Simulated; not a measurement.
# La2Sn6, HSE06: a self-consistent calculation at fixed positions

Program: an electronic-structure code (development build), plane waves with its own PAW datasets. The cell is a known structure type with other elements put in, at an estimated volume. It was generated, and needn't be a real material.

## Input

Lengths are in Å, energies in eV and positions fractional. Keys for the starting density, mixing and convergence are left out.

```yaml
crystal:
  lattice:
    - [7.168505, 0.0, 0.0]
    - [-3.584253, 6.208113, 0.0]
    - [0.0, 0.0, 5.424059]
  atoms:
    - { symbol: La, position: [0.3333, 0.6667, 0.25] }
    - { symbol: La, position: [0.6666, 0.3333, 0.75] }
    - { symbol: Sn, position: [0.71861, 0.85931, 0.75] }
    - { symbol: Sn, position: [0.8593, 0.71861, 0.25] }
    - { symbol: Sn, position: [0.14069, 0.8593, 0.75] }
    - { symbol: Sn, position: [0.28139, 0.14069, 0.25] }
    - { symbol: Sn, position: [0.1407, 0.28139, 0.75] }
    - { symbol: Sn, position: [0.85931, 0.1407, 0.25] }
kpoints:
  mp_grid: { grid: [2, 2, 2], shift: [0, 0, 0] }
magnetization:
  spin_polarized: false
scf:
  occupations: { method: fermi_dirac }
hamiltonian:
  pseudopotentials: { kind: paw }
  xc: hse06
basis:
  ecutwfc: 420
```

## Result

The hybrid ran on the mesh above. Its free energy and density were then corrected to a 3×3×4 mesh, by adding the change that a PBE run showed between the two meshes.

- Free energy: -48682.6652 eV per cell, -6085.3332 eV per atom (its zero depends on the PAW datasets)
- Valence electrons: 106
- k-points at the start of the run: 6
- Spin: not polarised

Electrons near each atom are the smooth valence density's integral over a sphere (radii in Å: La 1.40, Sn 1.40). The spheres may overlap, only waves up to 11 Å⁻¹ are summed, and the values aren't ionic charges.

| Atom | Electrons |
|---|---|
| La 1 | 8.06 |
| La 2 | 8.06 |
| Sn 3 | 12.22 |
| Sn 4 | 12.22 |
| Sn 5 | 12.22 |
| Sn 6 | 12.22 |
| Sn 7 | 12.22 |
| Sn 8 | 12.22 |

Long-wave Fourier components of the smooth valence density, as the integral over the cell of the density times exp(-iG·r), in electrons:

| h k l | d, Å | Re | Im |
|---|---|---|---|
| 0 1 0 | 6.208 | 17.5 | 0.00 |
| 1 0 0 | 6.208 | 17.5 | 0.00 |
| 1 -1 0 | 6.208 | 17.5 | 0.00 |
| 0 1 1 | 4.085 | -1.25 | 0.00 |
| 0 1 -1 | 4.085 | 1.25 | 0.00 |
| 1 0 1 | 4.085 | 1.25 | 0.00 |
| 1 0 -1 | 4.085 | -1.25 | 0.00 |
| 1 -1 1 | 4.085 | -1.25 | 0.00 |
| 1 -1 -1 | 4.085 | 1.25 | 0.00 |
| 1 1 0 | 3.584 | -4.34 | 0.00 |
| 1 -2 0 | 3.584 | -4.34 | 0.00 |
| 2 -1 0 | 3.584 | -4.34 | 0.01 |
| 0 2 0 | 3.104 | -26.1 | 0.00 |
| 2 0 0 | 3.104 | -26.1 | 0.00 |

This state isn't known to be the ground state.
